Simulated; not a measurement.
# Lu6ReSb2, r2SCAN: a self-consistent calculation at fixed positions

Program: an electronic-structure code (development build), plane waves with its own PAW datasets. The cell is a known structure type with other elements put in, then strained and with its atoms displaced. It was generated, and needn't be a real material.

## Input

Lengths are in Å, energies in eV and positions fractional. Keys for the starting density, mixing and convergence are left out.

```yaml
crystal:
  lattice:
    - [3.845036, 6.723113, 0.030909]
    - [-3.909951, 6.760591, 0.016603]
    - [0.007686, 0.014737, 4.159831]
  atoms:
    - { symbol: Lu, position: [0.244871, 0.759799, 0.994077] }
    - { symbol: Lu, position: [0.75493, 0.008217, 0.987572] }
    - { symbol: Lu, position: [0.999147, 0.239623, 0.010376] }
    - { symbol: Re, position: [0.006315, 0.996648, 0.496234] }
    - { symbol: Lu, position: [0.601069, 0.396707, 0.507587] }
    - { symbol: Lu, position: [0.399234, 0.993243, 0.509042] }
    - { symbol: Lu, position: [0.004249, 0.601771, 0.503891] }
    - { symbol: Sb, position: [0.33982, 0.333228, 0.987696] }
    - { symbol: Sb, position: [0.668886, 0.667312, 0.003117] }
kpoints:
  mp_grid: { grid: [3, 3, 4], shift: [0.5, 0.5, 0.0] }
magnetization:
  spin_polarized: false
scf:
  occupations: { method: fermi_dirac }
  lower_state_search: "off"
hamiltonian:
  pseudopotentials: { kind: paw }
  xc: r2scan
basis:
  ecutwfc: 500
```

## Result

- Free energy: -112347.1338 eV per cell, -12483.0149 eV per atom (its zero depends on the PAW datasets)
- Energy extrapolated to zero smearing: -112347.0478 eV per cell
- Valence electrons: 195
- k-points at the start of the run: 19
- Spin: not polarised

Electrons near each atom are the smooth valence density's integral over a sphere (radii in Å: Lu 1.40, Re 1.40, Sb 1.40). The spheres may overlap, only waves up to 11 Å⁻¹ are summed, and the values aren't ionic charges.

| Atom | Electrons |
|---|---|
| Lu 1 | 23.08 |
| Lu 2 | 23.05 |
| Lu 3 | 23.05 |
| Re 4 | 13.76 |
| Lu 5 | 22.84 |
| Lu 6 | 22.85 |
| Lu 7 | 22.82 |
| Sb 8 | 13.40 |
| Sb 9 | 13.39 |

Long-wave Fourier components of the smooth valence density, as its integral over the cell times exp(-iG·r), in electrons:

| h k l | d, Å | Re | Im |
|---|---|---|---|
| 0 1 0 | 6.750 | 12.2 | -0.08 |
| 1 1 0 | 6.742 | 13.8 | -0.41 |
| 1 0 0 | 6.694 | 10.1 | -0.61 |
| 0 0 1 | 4.160 | 11.3 | 3.99 |
| 1 2 0 | 3.905 | -8.00 | -8.12 |
| 1 -1 0 | 3.877 | -13.5 | -4.73 |
| 2 1 0 | 3.872 | -11.9 | 3.96 |
| 1 1 1 | 3.551 | 9.41 | -0.34 |
| 1 0 1 | 3.544 | 11.4 | -1.61 |
| 0 1 1 | 3.542 | 11.7 | -0.89 |
| 0 1 -1 | 3.541 | 13.2 | -2.64 |
| 1 1 -1 | 3.529 | 15.7 | -0.22 |
| 1 0 -1 | 3.522 | 11.1 | 4.04 |
| 0 2 0 | 3.375 | 9.56 | 0.06 |

This state isn't known to be the ground state.
